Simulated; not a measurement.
# C2CoLi, a composed functional: a self-consistent calculation at fixed positions

Program: an electronic-structure code (development build), plane waves with its own PAW datasets. The cell is a known structure type with other elements put in, then strained and with its atoms displaced. It was generated, and needn't be a real material.

## Input

Lengths are in Å, energies in eV and positions fractional. Keys for the starting density, mixing and convergence are left out.

```yaml
crystal:
  lattice:
    - [1.369821, 2.390138, 0.025105]
    - [-1.407719, 2.412018, -0.00648]
    - [0.065193, -1.582825, 4.625]
  atoms:
    - { symbol: C, position: [0.299334, 0.186205, 0.673163] }
    - { symbol: C, position: [0.805471, 0.748438, 0.349912] }
    - { symbol: Co, position: [0.968235, 0.019938, 0.981463] }
    - { symbol: Li, position: [0.552376, 0.46264, 0.472161] }
kpoints:
  mp_grid: { grid: [5, 5, 3], shift: [0, 0, 0] }
magnetization:
  spin_polarized: false
scf:
  occupations: { method: fermi_dirac }
hamiltonian:
  pseudopotentials: { kind: paw }
  xc:
    exchange: pbe
    correlation: pbe
    exx: [{ coeff: 0.232, omega: 0.94 }, { coeff: 0.058 }]
basis:
  ecutwfc: 420
```

## Result

The hybrid ran on the mesh above. Its free energy and density were then corrected to a 7×7×4 mesh, by adding the change that a PBE run showed between the two meshes.

- Free energy: -5822.1328 eV per cell, -1455.5332 eV per atom (its zero depends on the PAW datasets)
- Valence electrons: 28
- k-points at the start of the run: 38
- Spin: not polarised

Electrons near each atom are the smooth valence density's integral over a sphere (radii in Å: C 1.06, Co 1.39, Li 1.40). The spheres may overlap, only waves up to 11 Å⁻¹ are summed, and the values aren't ionic charges.

| Atom | Electrons |
|---|---|
| C 1 | 3.60 |
| C 2 | 3.60 |
| Co 3 | 16.84 |
| Li 4 | 6.30 |

Long-wave Fourier components of the smooth valence density, as its integral over the cell times exp(-iG·r), in electrons:

| h k l | d, Å | Re | Im |
|---|---|---|---|
| 0 0 1 | 4.630 | 8.97 | 1.53 |
| 0 1 0 | 2.378 | 9.85 | -1.67 |
| 1 1 -1 | 2.362 | 10.4 | -0.04 |
| 1 0 0 | 2.362 | 9.16 | 2.76 |
| 0 0 2 | 2.315 | 10.7 | 3.34 |
| 0 1 -1 | 2.297 | 9.28 | -3.30 |
| 1 1 0 | 2.275 | 9.33 | 1.01 |
| 1 0 -1 | 2.241 | 9.42 | 0.74 |
| 1 0 1 | 1.989 | 12.2 | 1.99 |
| 0 1 1 | 1.971 | 12.4 | 0.73 |
| 1 1 -2 | 1.967 | 12.0 | -2.10 |
| 0 1 -2 | 1.839 | 8.22 | -2.48 |
| 1 1 1 | 1.824 | 8.42 | 1.34 |
| 1 0 -2 | 1.790 | 9.00 | 0.32 |

This state isn't known to be the ground state.
